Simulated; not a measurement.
# W2O4, r2SCAN: a self-consistent calculation at fixed positions

Program: an electronic-structure code (development build), plane waves with its own PAW datasets. The cell is a known structure type with other elements put in, at an estimated volume. It was generated, and needn't be a real material.

## Input

Lengths are in Å, energies in eV and positions fractional. Keys for the starting density, mixing and convergence are left out.

```yaml
crystal:
  lattice:
    - [4.60422066, 0.0, 0.0]
    - [0.0, 4.60422066, 0.0]
    - [0.0, 0.0, 3.02659217]
  symmetry: { detect: false, time_reversal: true }
  atoms:
    - { symbol: W, position: [0.0, 0.0, 0.0], spin: 2.0 }
    - { symbol: W, position: [0.5, 0.5, 0.5], spin: 2.0 }
    - { symbol: O, position: [0.304, 0.304, 0.0] }
    - { symbol: O, position: [0.696, 0.696, 0.0] }
    - { symbol: O, position: [0.804, 0.196, 0.5] }
    - { symbol: O, position: [0.196, 0.804, 0.5] }
kpoints:
  mp_grid: { grid: [4, 4, 6], shift: [0.0, 0.0, 0.0] }
magnetization:
  spin_polarized: true
scf:
  occupations: { method: gaussian, width: 0.0114 }
hamiltonian:
  pseudopotentials: { kind: paw }
  xc: r2scan
basis:
  ecutwfc: 500
```

## Result

- Free energy: -23069.0949 eV per cell, -3844.8492 eV per atom (its zero depends on the PAW datasets)
- Energy extrapolated to zero smearing: -23069.0948 eV per cell
- Valence electrons: 52
- k-points at the start of the run: 52
- Spin: collinear
- Total spin moment of the cell: about 3.8 μB

Electrons near each atom are the smooth valence density's integral over a sphere (radii in Å: W 1.40, O 0.95). The spheres may overlap, only waves up to 11 Å⁻¹ are summed, and the values aren't ionic charges. The spin moments are the program's own, from other spheres that don't overlap.

| Atom | Electrons | Spin moment, μB |
|---|---|---|
| W 1 | 13.23 | 0.88 |
| W 2 | 13.23 | 0.88 |
| O 3 | 5.92 | 0.06 |
| O 4 | 5.92 | 0.06 |
| O 5 | 5.93 | 0.06 |
| O 6 | 5.93 | 0.06 |

Long-wave Fourier components of the smooth valence density, as its integral over the cell times exp(-iG·r), in electrons:

| h k l | d, Å | Re | Im |
|---|---|---|---|
| 1 1 0 | 3.256 | 17.8 | 0.00 |
| 1 -1 0 | 3.256 | 17.8 | 0.00 |
| 0 1 1 | 2.529 | 6.53 | 0.00 |
| 0 1 -1 | 2.529 | 6.53 | 0.00 |
| 1 0 1 | 2.529 | 6.53 | 0.00 |
| 1 0 -1 | 2.529 | 6.53 | 0.00 |
| 0 2 0 | 2.302 | -0.93 | 0.00 |
| 2 0 0 | 2.302 | -0.93 | 0.00 |
| 1 1 1 | 2.217 | -12.4 | 0.00 |
| 1 1 -1 | 2.217 | -12.4 | 0.00 |
| 1 -1 1 | 2.217 | 12.4 | 0.00 |
| 1 -1 -1 | 2.217 | 12.4 | 0.00 |
| 1 2 0 | 2.059 | 7.58 | 0.00 |
| 1 -2 0 | 2.059 | -7.58 | 0.00 |

A later search on this cell and these settings reached a state 1.1 meV per atom lower, so the state above isn't the ground state.
